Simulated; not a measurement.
# Cs4NiAu3Se4, PBE: a self-consistent calculation at fixed positions

Program: an electronic-structure code (development build), plane waves with its own PAW datasets. The cell is a crystal's, with a point defect. It was generated, and needn't be a real material.

## Input

Lengths are in Å, energies in eV and positions fractional. Keys for the starting density, mixing and convergence are left out.

```yaml
crystal:
  lattice:
    - [3.79417, 4.047856, 6.792877]
    - [3.491413, -4.065287, 0.169018]
    - [3.501327, 4.342462, -6.825138]
  atoms:
    - { symbol: Cs, position: [0.31522, 0.603236, 0.084566] }
    - { symbol: Cs, position: [0.805922, 0.628303, 0.544718] }
    - { symbol: Cs, position: [0.193832, 0.41045, 0.462383] }
    - { symbol: Cs, position: [0.696367, 0.394266, 0.969544] }
    - { symbol: Ni, position: [0.986432, 0.015813, 5.0e-06] }
    - { symbol: Au, position: [0.490773, 0.945629, 0.460401] }
    - { symbol: Au, position: [0.241899, 0.015672, 0.723435] }
    - { symbol: Au, position: [0.766648, 0.008618, 0.228278] }
    - { symbol: Se, position: [0.031725, 0.251476, 0.759084] }
    - { symbol: Se, position: [0.516841, 0.236963, 0.288608] }
    - { symbol: Se, position: [0.469088, 0.771364, 0.738639] }
    - { symbol: Se, position: [0.978274, 0.809527, 0.216835] }
kpoints:
  mp_grid: { grid: [2, 4, 2], shift: [0.0, 0.5, 0.5] }
magnetization:
  spin_polarized: false
scf:
  occupations: { method: cold, width: 0.0643 }
hamiltonian:
  pseudopotentials: { kind: paw }
  xc: pbe
total_charge: -1
basis:
  ecutwfc: 420
```

## Result

- Free energy: -89844.8279 eV per cell, -7487.0690 eV per atom (its zero depends on the PAW datasets)
- Energy extrapolated to zero smearing: -89844.8279 eV per cell
- Valence electrons: 176
- k-points at the start of the run: 8
- Spin: not polarised

Electrons near each atom are the smooth valence density's integral over a sphere (radii in Å: Cs 1.40, Ni 1.38, Au 1.40, Se 1.40). The spheres may overlap, only waves up to 11 Å⁻¹ are summed, and the values aren't ionic charges.

| Atom | Electrons |
|---|---|
| Cs 1 | 6.73 |
| Cs 2 | 6.73 |
| Cs 3 | 6.74 |
| Cs 4 | 6.73 |
| Ni 5 | 17.33 |
| Au 6 | 17.85 |
| Au 7 | 17.99 |
| Au 8 | 18.04 |
| Se 9 | 15.17 |
| Se 10 | 15.17 |
| Se 11 | 15.07 |
| Se 12 | 15.40 |

Long-wave Fourier components of the smooth valence density, as its integral over the cell times exp(-iG·r), in electrons:

| h k l | d, Å | Re | Im |
|---|---|---|---|
| 1 0 0 | 8.569 | 2.00 | -1.72 |
| 0 0 1 | 8.536 | -1.82 | -5.78 |
| 1 0 -1 | 6.799 | -2.23 | 4.39 |
| 1 0 1 | 5.500 | 65.9 | 12.3 |
| 0 1 0 | 5.295 | 52.8 | 1.31 |
| 0 1 -1 | 4.839 | 0.21 | 2.73 |
| 1 -1 0 | 4.661 | 6.77 | 9.04 |
| 1 1 0 | 4.362 | 5.00 | -5.45 |
| 1 1 -1 | 4.309 | -35.8 | 14.7 |
| 2 0 0 | 4.285 | 35.5 | 7.10 |
| 0 0 2 | 4.268 | -33.3 | -4.25 |
| 0 1 1 | 4.222 | 4.05 | -9.85 |
| 2 0 -1 | 4.197 | -5.04 | 6.05 |
| 1 0 -2 | 4.185 | 2.13 | 19.2 |

This state isn't known to be the ground state.
